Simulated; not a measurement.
# O8ZrAg4Ba2, a composed functional: a self-consistent calculation at fixed positions

Program: an electronic-structure code (development build), plane waves with its own PAW datasets. The cell is a known structure type with other elements put in, then strained and with its atoms displaced. It was generated, and needn't be a real material.

## Input

Lengths are in Å, energies in eV and positions fractional. Keys for the starting density, mixing and convergence are left out.

```yaml
crystal:
  lattice:
    - [-3.958869, -0.05987, 0.010414]
    - [-0.060162, -3.927613, 0.006166]
    - [-0.006513, 1.942247, 13.728474]
  atoms:
    - { symbol: O, position: [0.460889, 0.017144, 0.124479] }
    - { symbol: O, position: [0.477584, 0.931208, 0.895719] }
    - { symbol: Zr, position: [0.506639, 0.49334, 0.992331] }
    - { symbol: Ag, position: [0.005681, 0.191132, 0.433859] }
    - { symbol: Ag, position: [0.068182, 0.781669, 0.56794] }
    - { symbol: Ag, position: [0.044647, 0.986982, 0.131217] }
    - { symbol: Ag, position: [0.964538, 0.968775, 0.870555] }
    - { symbol: O, position: [0.004489, 0.721277, 0.439953] }
    - { symbol: O, position: [0.007692, 0.276526, 0.580278] }
    - { symbol: O, position: [0.005193, 0.548191, 0.099459] }
    - { symbol: O, position: [0.995329, 0.409592, 0.883861] }
    - { symbol: O, position: [0.994233, 0.182025, 0.290055] }
    - { symbol: O, position: [0.023531, 0.934543, 0.71281] }
    - { symbol: Ba, position: [0.463783, 0.61459, 0.254448] }
    - { symbol: Ba, position: [0.442372, 0.42701, 0.731331] }
kpoints:
  mp_grid: { grid: [5, 5, 2], shift: [0.5, 0.5, 0.5] }
magnetization:
  spin_polarized: false
scf:
  occupations: { method: fermi_dirac, width: 0.1159 }
  lower_state_search: "off"
hamiltonian:
  pseudopotentials: { kind: paw }
  xc: { exchange: rpbe, correlation: pbe }
basis:
  ecutwfc: 420
```

## Result

- Free energy: -51044.6907 eV per cell, -3402.9794 eV per atom (its zero depends on the PAW datasets)
- Energy extrapolated to zero smearing: -51044.6072 eV per cell
- Valence electrons: 156
- k-points at the start of the run: 25
- Spin: not polarised

Electrons near each atom are the smooth valence density's integral over a sphere (radii in Å: O 0.95, Zr 1.40, Ag 1.40, Ba 1.40). The spheres may overlap, only waves up to 11 Å⁻¹ are summed, and the values aren't ionic charges.

| Atom | Electrons |
|---|---|
| O 1 | 5.92 |
| O 2 | 5.71 |
| Zr 3 | 9.68 |
| Ag 4 | 18.80 |
| Ag 5 | 19.12 |
| Ag 6 | 19.73 |
| Ag 7 | 19.18 |
| O 8 | 5.87 |
| O 9 | 5.73 |
| O 10 | 5.82 |
| O 11 | 5.84 |
| O 12 | 5.66 |
| O 13 | 5.68 |
| Ba 14 | 7.47 |
| Ba 15 | 7.46 |

Long-wave Fourier components of the smooth valence density, as its integral over the cell times exp(-iG·r), in electrons:

| h k l | d, Å | Re | Im |
|---|---|---|---|
| 0 0 1 | 13.731 | 6.11 | 1.18 |
| 0 0 2 | 6.866 | 16.1 | -1.34 |
| 0 0 3 | 4.577 | -28.6 | 2.81 |
| 1 0 0 | 3.957 | 60.0 | -13.1 |
| 0 1 0 | 3.888 | 26.9 | 3.26 |
| 0 1 -1 | 3.885 | 13.9 | 3.62 |
| 1 0 1 | 3.808 | -25.7 | 5.94 |
| 1 0 -1 | 3.797 | -21.7 | 4.06 |
| 0 1 1 | 3.612 | -2.71 | 2.42 |
| 0 1 -2 | 3.604 | -18.7 | 2.14 |
| 1 0 2 | 3.436 | 3.01 | -0.37 |
| 0 0 4 | 3.433 | -29.3 | 4.27 |
| 1 0 -2 | 3.421 | 27.6 | -1.88 |
| 0 1 2 | 3.199 | 9.89 | 2.72 |

This state isn't known to be the ground state.
